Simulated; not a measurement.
# Ga, r2SCAN: a self-consistent calculation at fixed positions

Program: an electronic-structure code (development build), plane waves with its own PAW datasets. The system is an isolated atom, molecule or cluster in a periodic box.

## Input

Lengths are in Å, energies in eV and positions fractional. Keys for the starting density, mixing and convergence are left out.

```yaml
crystal:
  lattice:
    - [10.7089, 0.0, 0.0]
    - [0.0, 9.028952, 0.0]
    - [0.0, 0.0, 11.26598]
  atoms:
    - { symbol: Ga, position: [0.924845, 0.301571, 0.636697] }
kpoints:
  mp_grid: { grid: [1, 1, 1], shift: [0.0, 0.0, 0.0] }
magnetization:
  spin_polarized: false
scf:
  occupations: { method: fermi_dirac }
  lower_state_search: "off"
hamiltonian:
  pseudopotentials: { kind: paw }
  xc: r2scan
basis:
  ecutwfc: 500
```

## Result

- Free energy: -3787.1359 eV per cell, -3787.1359 eV per atom (its zero depends on the PAW datasets)
- Energy extrapolated to zero smearing: -3787.0021 eV per cell
- Valence electrons: 13
- k-points at the start of the run: 1
- Spin: not polarised

Electrons near each atom are the smooth valence density's integral over a sphere (radii in Å: Ga 1.40). The spheres may overlap, only waves up to 11 Å⁻¹ are summed, and the values aren't ionic charges.

| Atom | Electrons |
|---|---|
| Ga 1 | 11.49 |

Long-wave Fourier components of the smooth valence density, as its integral over the cell times exp(-iG·r), in electrons:

| h k l | d, Å | Re | Im |
|---|---|---|---|
| 0 0 1 | 11.266 | -8.18 | 9.47 |
| 1 0 0 | 10.709 | 11.1 | 5.67 |
| 0 1 0 | 9.029 | -3.92 | -11.7 |
| 1 0 1 | 7.762 | -11.1 | 4.54 |
| 1 0 -1 | 7.762 | -2.86 | -11.7 |
| 0 1 1 | 7.045 | 11.0 | 4.50 |
| 0 1 -1 | 7.045 | -6.06 | 10.2 |
| 1 1 0 | 6.903 | 1.75 | -11.7 |
| 1 -1 0 | 6.903 | -8.48 | 8.30 |
| 1 1 1 | 5.886 | 7.50 | 8.71 |
| 1 1 -1 | 5.886 | -9.72 | 6.14 |
| 1 -1 1 | 5.886 | -0.72 | -11.5 |
| 1 -1 -1 | 5.886 | 11.5 | 0.97 |
| 0 0 2 | 5.633 | -1.66 | -11.2 |

This state isn't known to be the ground state.
